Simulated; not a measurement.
# O12Ba, a composed functional: a self-consistent calculation at fixed positions

Program: an electronic-structure code (development build), plane waves with its own PAW datasets. The system is an isolated atom, molecule or cluster in a periodic box.

## Input

Lengths are in Å, energies in eV and positions fractional. Keys for the starting density, mixing and convergence are left out.

```yaml
crystal:
  lattice:
    - [13.371478, 0.0, 0.0]
    - [0.0, 13.36395, 0.0]
    - [0.0, 0.0, 12.912413]
  atoms:
    - { symbol: O, position: [0.550450813, 0.652060906, 0.349395679] }
    - { symbol: O, position: [0.682459988, 0.613694104, 0.523823575] }
    - { symbol: O, position: [0.660914358, 0.465757259, 0.357421264] }
    - { symbol: O, position: [0.389315302, 0.682281126, 0.492180422] }
    - { symbol: O, position: [0.521882478, 0.647678915, 0.665299777] }
    - { symbol: O, position: [0.338236455, 0.534094222, 0.637468678] }
    - { symbol: O, position: [0.47965801, 0.351836795, 0.334879057] }
    - { symbol: O, position: [0.317540012, 0.388993839, 0.477925812] }
    - { symbol: O, position: [0.366838333, 0.540973734, 0.328829252] }
    - { symbol: O, position: [0.449288387, 0.350926244, 0.651253935] }
    - { symbol: O, position: [0.614049537, 0.317718874, 0.506608173] }
    - { symbol: O, position: [0.629457921, 0.462048866, 0.671170748] }
    - { symbol: Ba, position: [0.497068784, 0.50060266, 0.499103279] }
kpoints:
  mp_grid: { grid: [1, 1, 1], shift: [0.0, 0.0, 0.0] }
magnetization:
  spin_polarized: false
scf:
  occupations: { method: fermi_dirac }
  lower_state_search: "off"
hamiltonian:
  pseudopotentials: { kind: paw }
  xc: { exchange: r2scan, correlation: pbe }
basis:
  ecutwfc: 500
```

## Result

- Free energy: -12710.7559 eV per cell, -977.7505 eV per atom (its zero depends on the PAW datasets)
- Energy extrapolated to zero smearing: -12709.9734 eV per cell
- Valence electrons: 82
- k-points at the start of the run: 1
- Spin: not polarised

Electrons near each atom are the smooth valence density's integral over a sphere (radii in Å: O 0.95, Ba 1.40). The spheres may overlap, only waves up to 11 Å⁻¹ are summed, and the values aren't ionic charges.

| Atom | Electrons |
|---|---|
| O 1 | 5.06 |
| O 2 | 5.06 |
| O 3 | 5.06 |
| O 4 | 5.07 |
| O 5 | 5.06 |
| O 6 | 5.07 |
| O 7 | 5.06 |
| O 8 | 5.07 |
| O 9 | 5.07 |
| O 10 | 5.07 |
| O 11 | 5.06 |
| O 12 | 5.06 |
| Ba 13 | 7.34 |

Long-wave Fourier components of the smooth valence density, as its integral over the cell times exp(-iG·r), in electrons:

| h k l | d, Å | Re | Im |
|---|---|---|---|
| 1 0 0 | 13.371 | -60.2 | -0.14 |
| 0 1 0 | 13.364 | -59.9 | 0.27 |
| 0 0 1 | 12.912 | -58.5 | -0.14 |
| 1 1 0 | 9.452 | 42.8 | 0.05 |
| 1 -1 0 | 9.452 | 42.7 | 0.49 |
| 1 0 1 | 9.289 | 41.8 | 0.28 |
| 1 0 -1 | 9.289 | 42.0 | 0.17 |
| 0 1 1 | 9.286 | 41.6 | -0.20 |
| 0 1 -1 | 9.286 | 42.4 | -0.24 |
| 1 1 1 | 7.627 | -29.3 | -0.29 |
| 1 1 -1 | 7.627 | -29.8 | 0.02 |
| 1 -1 1 | 7.627 | -29.3 | -0.26 |
| 1 -1 -1 | 7.627 | -29.6 | -0.81 |
| 2 0 0 | 6.686 | 15.9 | 0.10 |

This state isn't known to be the ground state.
